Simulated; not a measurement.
# Ga3Y, a composed functional: a self-consistent calculation at fixed positions

Program: an electronic-structure code (development build), plane waves with its own PAW datasets. The cell is a known structure type with other elements put in, at an estimated volume. It was generated, and needn't be a real material.

## Input

Lengths are in Å, energies in eV and positions fractional. Keys for the starting density, mixing and convergence are left out.

```yaml
crystal:
  lattice:
    - [4.165537, 0.0, 0.0]
    - [0.0, 4.165537, 0.0]
    - [0.0, 0.0, 4.165537]
  atoms:
    - { symbol: Ga, position: [0.0, 0.5, 0.5] }
    - { symbol: Ga, position: [0.5, 0.0, 0.5] }
    - { symbol: Ga, position: [0.5, 0.5, 0.0] }
    - { symbol: "Y", position: [0.0, 0.0, 0.0] }
kpoints:
  mp_grid: { grid: [3, 3, 3], shift: [0, 0, 0] }
magnetization:
  spin_polarized: false
scf:
  occupations: { method: fermi_dirac }
hamiltonian:
  pseudopotentials: { kind: paw }
  xc: { exchange: pbesol, correlation: pbesol, exx: { coeff: 0.069 } }
basis:
  ecutwfc: 420
```

## Result

The hybrid ran on the mesh above. Its free energy and density were then corrected to a 4×4×4 mesh, by adding the change that a PBEsol run showed between the two meshes.

- Free energy: -15041.4819 eV per cell, -3760.3705 eV per atom (its zero depends on the PAW datasets)
- Valence electrons: 50
- k-points at the start of the run: 4
- Spin: not polarised

Electrons near each atom are the smooth valence density's integral over a sphere (radii in Å: Ga 1.40, Y 1.40). The spheres may overlap, only waves up to 11 Å⁻¹ are summed, and the values aren't ionic charges.

| Atom | Electrons |
|---|---|
| Ga 1 | 12.06 |
| Ga 2 | 12.06 |
| Ga 3 | 12.06 |
| Y 4 | 9.12 |

Long-wave Fourier components of the smooth valence density, as its integral over the cell times exp(-iG·r), in electrons:

| h k l | d, Å | Re | Im |
|---|---|---|---|
| 0 0 1 | 4.165 | -3.27 | 0.00 |
| 0 1 0 | 4.165 | -3.27 | 0.00 |
| 1 0 0 | 4.165 | -3.27 | 0.00 |
| 0 1 1 | 2.946 | -3.89 | 0.00 |
| 0 1 -1 | 2.946 | -3.89 | 0.00 |
| 1 0 1 | 2.946 | -3.89 | 0.00 |
| 1 0 -1 | 2.946 | -3.89 | 0.00 |
| 1 1 0 | 2.946 | -3.89 | 0.00 |
| 1 -1 0 | 2.946 | -3.89 | 0.00 |
| 1 1 1 | 2.405 | 27.6 | 0.00 |
| 1 1 -1 | 2.405 | 27.6 | 0.00 |
| 1 -1 1 | 2.405 | 27.6 | 0.00 |
| 1 -1 -1 | 2.405 | 27.6 | 0.00 |
| 0 0 2 | 2.083 | 24.4 | 0.00 |

This state isn't known to be the ground state.
